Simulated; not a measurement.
# YbSe, a composed functional: a self-consistent calculation at fixed positions

Program: an electronic-structure code (development build), plane waves with its own PAW datasets. The cell is a known structure type with other elements put in, at an estimated volume. It was generated, and needn't be a real material.

## Input

Lengths are in Å, energies in eV and positions fractional. Keys for the starting density, mixing and convergence are left out.

```yaml
crystal:
  lattice:
    - [0.0, 2.953758, 2.953758]
    - [2.953758, 0.0, 2.953758]
    - [2.953758, 2.953758, 0.0]
  atoms:
    - { symbol: Yb, position: [0.5, 0.5, 0.5] }
    - { symbol: Se, position: [0.0, 0.0, 0.0] }
kpoints:
  mp_grid: { grid: [5, 5, 5], shift: [0.0, 0.0, 0.0] }
magnetization:
  spin_polarized: false
scf:
  occupations: { method: fermi_dirac, width: 0.0269 }
  lower_state_search: "off"
hamiltonian:
  pseudopotentials: { kind: paw }
  xc: { exchange: { rpw86: 0.67, pbe: 0.33 }, correlation: lda }
basis:
  ecutwfc: 420
```

## Result

- Free energy: -19456.9881 eV per cell, -9728.4940 eV per atom (its zero depends on the PAW datasets)
- Energy extrapolated to zero smearing: -19456.9860 eV per cell
- Valence electrons: 40
- k-points at the start of the run: 10
- Spin: not polarised

Electrons near each atom are the smooth valence density's integral over a sphere (radii in Å: Yb 1.40, Se 1.40). The spheres may overlap, only waves up to 11 Å⁻¹ are summed, and the values aren't ionic charges.

| Atom | Electrons |
|---|---|
| Yb 1 | 22.11 |
| Se 2 | 15.23 |

Long-wave Fourier components of the smooth valence density, as its integral over the cell times exp(-iG·r), in electrons:

| h k l | d, Å | Re | Im |
|---|---|---|---|
| 0 1 0 | 3.411 | -5.79 | 0.00 |
| 1 0 0 | 3.411 | -5.79 | 0.00 |
| 0 0 1 | 3.411 | -5.79 | 0.00 |
| 1 1 1 | 3.411 | -5.79 | 0.00 |
| 0 1 1 | 2.954 | 27.3 | 0.00 |
| 1 0 1 | 2.954 | 27.3 | 0.00 |
| 1 1 0 | 2.954 | 27.3 | 0.00 |
| 1 -1 0 | 2.089 | 20.6 | 0.00 |
| 0 1 -1 | 2.089 | 20.6 | 0.00 |
| 1 0 -1 | 2.089 | 20.6 | 0.00 |
| 1 2 1 | 2.089 | 20.6 | 0.00 |
| 2 1 1 | 2.089 | 20.6 | 0.00 |
| 1 1 2 | 2.089 | 20.6 | 0.00 |
| 0 2 1 | 1.781 | -3.62 | 0.00 |

This state isn't known to be the ground state.
